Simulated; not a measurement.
# Pr2Zn2, PBE +U: a self-consistent calculation at fixed positions

Program: an electronic-structure code (development build), plane waves with its own PAW datasets. The cell is strained, with displaced atoms. It was generated, and needn't be a real material.

## Input

Lengths are in Å, energies in eV and positions fractional. Keys for the starting density, mixing and convergence are left out.

```yaml
crystal:
  lattice:
    - [3.768677, -0.081648, -3.743538]
    - [-0.043342, 3.74233, 0.038306]
    - [3.86383, -0.005036, 3.838692]
  atoms:
    - { symbol: Pr, position: [0.087648, 0.905645, 0.954819], spin: 2.0 }
    - { symbol: Pr, position: [0.545611, 0.963175, 0.499766], spin: 2.0 }
    - { symbol: Zn, position: [0.018857, 0.500008, 0.499887] }
    - { symbol: Zn, position: [0.478088, 0.536999, 0.97272] }
kpoints:
  mp_grid: { grid: [4, 5, 4], shift: [0.0, 0.0, 0.5] }
magnetization:
  spin_polarized: true
scf:
  occupations: { method: fermi_dirac, width: 0.0108 }
hamiltonian:
  pseudopotentials: { kind: paw }
  xc: pbe
  hubbard:
    projectors: all-electron-ortho-atomic
    sites: [{ species: Pr, l: f, u_eff: 3.19 }]
basis:
  ecutwfc: 420
```

## Result

- Free energy: -20506.2303 eV per cell, -5126.5576 eV per atom (its zero depends on the PAW datasets)
- Energy extrapolated to zero smearing: -20506.2299 eV per cell
- Valence electrons: 50
- k-points at the start of the run: 40
- Spin: collinear
- Total spin moment of the cell: about 5.0 μB

Electrons near each atom are the smooth valence density's integral over a sphere (radii in Å: Pr 1.40, Zn 1.40). The spheres may overlap, only waves up to 11 Å⁻¹ are summed, and the values aren't ionic charges. The spin moments are the program's own, from other spheres that don't overlap.

| Atom | Electrons | Spin moment, μB |
|---|---|---|
| Pr 1 | 10.49 | 2.04 |
| Pr 2 | 10.38 | 2.17 |
| Zn 3 | 11.17 | 0.03 |
| Zn 4 | 11.32 | 0.02 |

Long-wave Fourier components of the smooth valence density, as its integral over the cell times exp(-iG·r), in electrons:

| h k l | d, Å | Re | Im |
|---|---|---|---|
| 0 0 1 | 5.446 | -0.52 | 4.55 |
| 1 0 0 | 5.310 | -1.01 | -5.05 |
| 1 0 1 | 3.815 | -4.26 | -5.86 |
| 1 0 -1 | 3.790 | -6.94 | -6.15 |
| 0 1 0 | 3.741 | -5.53 | 7.96 |
| 1 -1 0 | 3.103 | -3.19 | 1.76 |
| 0 1 -1 | 3.086 | 0.61 | 3.83 |
| 0 1 1 | 3.081 | -1.89 | 3.62 |
| 1 1 0 | 3.015 | 0.04 | 0.76 |
| 0 0 2 | 2.723 | 24.2 | 5.25 |
| 1 -1 1 | 2.703 | 21.8 | -2.70 |
| 1 -1 -1 | 2.690 | 20.3 | -6.24 |
| 2 0 0 | 2.655 | 21.0 | -6.23 |
| 1 1 1 | 2.640 | 24.3 | 0.89 |

This state isn't known to be the ground state. An open f shell has many self-consistent states, and a run often ends in a higher one.
